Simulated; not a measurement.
# Ta, PBE: a self-consistent calculation at fixed positions

Program: an electronic-structure code (development build), plane waves with its own PAW datasets. The system is an isolated atom, molecule or cluster in a periodic box.

## Input

Lengths are in Å, energies in eV and positions fractional. Keys for the starting density, mixing and convergence are left out.

```yaml
crystal:
  lattice:
    - [11.253302, 0.0, 0.0]
    - [0.0, 11.266067, 0.0]
    - [0.0, 0.0, 11.29119]
  atoms:
    - { symbol: Ta, position: [0.5, 0.5, 0.5], spin: 3.0 }
kpoints:
  mp_grid: { grid: [1, 1, 1], shift: [0.0, 0.0, 0.0] }
magnetization:
  spin_polarized: true
scf:
  occupations: { method: fermi_dirac }
hamiltonian:
  pseudopotentials: { kind: paw }
  xc: pbe
basis:
  ecutwfc: 420
```

## Result

- Free energy: -9924.1447 eV per cell, -9924.1447 eV per atom (its zero depends on the PAW datasets)
- Energy extrapolated to zero smearing: -9924.0841 eV per cell
- Valence electrons: 13
- k-points at the start of the run: 1 (the crystal's symmetry wasn't imposed)
- Spin: collinear
- Total spin moment of the cell: about 3.0 μB

Electrons near each atom are the smooth valence density's integral over a sphere (radii in Å: Ta 1.40). The spheres may overlap, only waves up to 11 Å⁻¹ are summed, and the values aren't ionic charges. The spin moments are the program's own, from other spheres that don't overlap.

| Atom | Electrons | Spin moment, μB |
|---|---|---|
| Ta 1 | 10.73 | 3.00 |

Long-wave Fourier components of the smooth valence density, as its integral over the cell times exp(-iG·r), in electrons:

| h k l | d, Å | Re | Im |
|---|---|---|---|
| 0 0 1 | 11.291 | -12.2 | 0.00 |
| 0 1 0 | 11.266 | -12.2 | 0.00 |
| 1 0 0 | 11.253 | -12.2 | 0.00 |
| 0 1 1 | 7.975 | 11.5 | 0.00 |
| 0 1 -1 | 7.975 | 11.5 | 0.00 |
| 1 0 1 | 7.971 | 11.5 | 0.00 |
| 1 0 -1 | 7.971 | 11.5 | 0.00 |
| 1 1 0 | 7.962 | 11.5 | 0.00 |
| 1 -1 0 | 7.962 | 11.5 | 0.00 |
| 1 1 1 | 6.507 | -10.9 | 0.00 |
| 1 1 -1 | 6.507 | -10.9 | 0.00 |
| 1 -1 1 | 6.507 | -10.9 | 0.00 |
| 1 -1 -1 | 6.507 | -10.9 | 0.00 |
| 0 0 2 | 5.646 | 10.3 | 0.00 |

This state isn't known to be the ground state.
